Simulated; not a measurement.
# Sb6V3, RPBE: a self-consistent calculation at fixed positions

Program: an electronic-structure code (development build), plane waves with its own PAW datasets. The cell is a known structure type with other elements put in, at an estimated volume. It was generated, and needn't be a real material.

## Input

Lengths are in Å, energies in eV and positions fractional. Keys for the starting density, mixing and convergence are left out.

```yaml
crystal:
  lattice:
    - [5.3830792, 0.0, 0.0]
    - [-2.69153909, 4.66188627, 0.0]
    - [0.0, 0.0, 7.50424228]
  atoms:
    - { symbol: Sb, position: [0.1626, 0.3252, 0.0] }
    - { symbol: Sb, position: [0.8374, 0.1626, 0.66667] }
    - { symbol: Sb, position: [0.6748, 0.8374, 0.33333] }
    - { symbol: Sb, position: [0.8374, 0.6748, 0.0] }
    - { symbol: Sb, position: [0.1626, 0.8374, 0.66667] }
    - { symbol: Sb, position: [0.3252, 0.1626, 0.33333] }
    - { symbol: V, position: [0.5, 0.0, 0.0], spin: 2.0 }
    - { symbol: V, position: [0.5, 0.5, 0.66667], spin: 2.0 }
    - { symbol: V, position: [0.0, 0.5, 0.33333], spin: -2.0 }
kpoints:
  mp_grid: { grid: [4, 4, 3], shift: [0.0, 0.0, 0.5] }
magnetization:
  spin_polarized: true
scf:
  occupations: { method: fermi_dirac }
hamiltonian:
  pseudopotentials: { kind: paw }
  xc: rpbe
basis:
  ecutwfc: 420
```

## Result

- Free energy: -47706.5754 eV per cell, -5300.7306 eV per atom (its zero depends on the PAW datasets)
- Energy extrapolated to zero smearing: -47706.4358 eV per cell
- Valence electrons: 129
- k-points at the start of the run: 14
- Spin: collinear
- Total spin moment of the cell: about 1.6 μB

Electrons near each atom are the smooth valence density's integral over a sphere (radii in Å: Sb 1.40, V 1.40). The spheres may overlap, only waves up to 11 Å⁻¹ are summed, and the values aren't ionic charges. The spin moments are the program's own, from other spheres that don't overlap.

| Atom | Electrons | Spin moment, μB |
|---|---|---|
| Sb 1 | 13.18 | -0.04 |
| Sb 2 | 13.18 | -0.04 |
| Sb 3 | 13.18 | 0.02 |
| Sb 4 | 13.18 | -0.04 |
| Sb 5 | 13.18 | -0.04 |
| Sb 6 | 13.18 | 0.02 |
| V 7 | 11.87 | 1.88 |
| V 8 | 11.87 | 1.88 |
| V 9 | 11.87 | -2.02 |

Long-wave Fourier components of the smooth valence density, as its integral over the cell times exp(-iG·r), in electrons:

| h k l | d, Å | Re | Im |
|---|---|---|---|
| 0 1 0 | 4.662 | 3.19 | 0.00 |
| 1 -1 0 | 4.662 | 3.19 | 0.00 |
| 1 0 0 | 4.662 | 3.18 | 0.00 |
| 0 1 1 | 3.960 | -1.29 | 0.00 |
| 0 1 -1 | 3.960 | -1.29 | 0.00 |
| 1 -1 1 | 3.960 | 0.64 | -1.12 |
| 1 -1 -1 | 3.960 | 0.64 | 1.12 |
| 1 0 1 | 3.960 | 0.65 | 1.12 |
| 1 0 -1 | 3.960 | 0.65 | -1.12 |
| 0 1 2 | 2.923 | -0.64 | 0.00 |
| 0 1 -2 | 2.923 | -0.64 | 0.00 |
| 1 -1 2 | 2.923 | 0.33 | 0.55 |
| 1 -1 -2 | 2.923 | 0.33 | -0.55 |
| 1 0 2 | 2.923 | 0.32 | -0.56 |

This state isn't known to be the ground state.
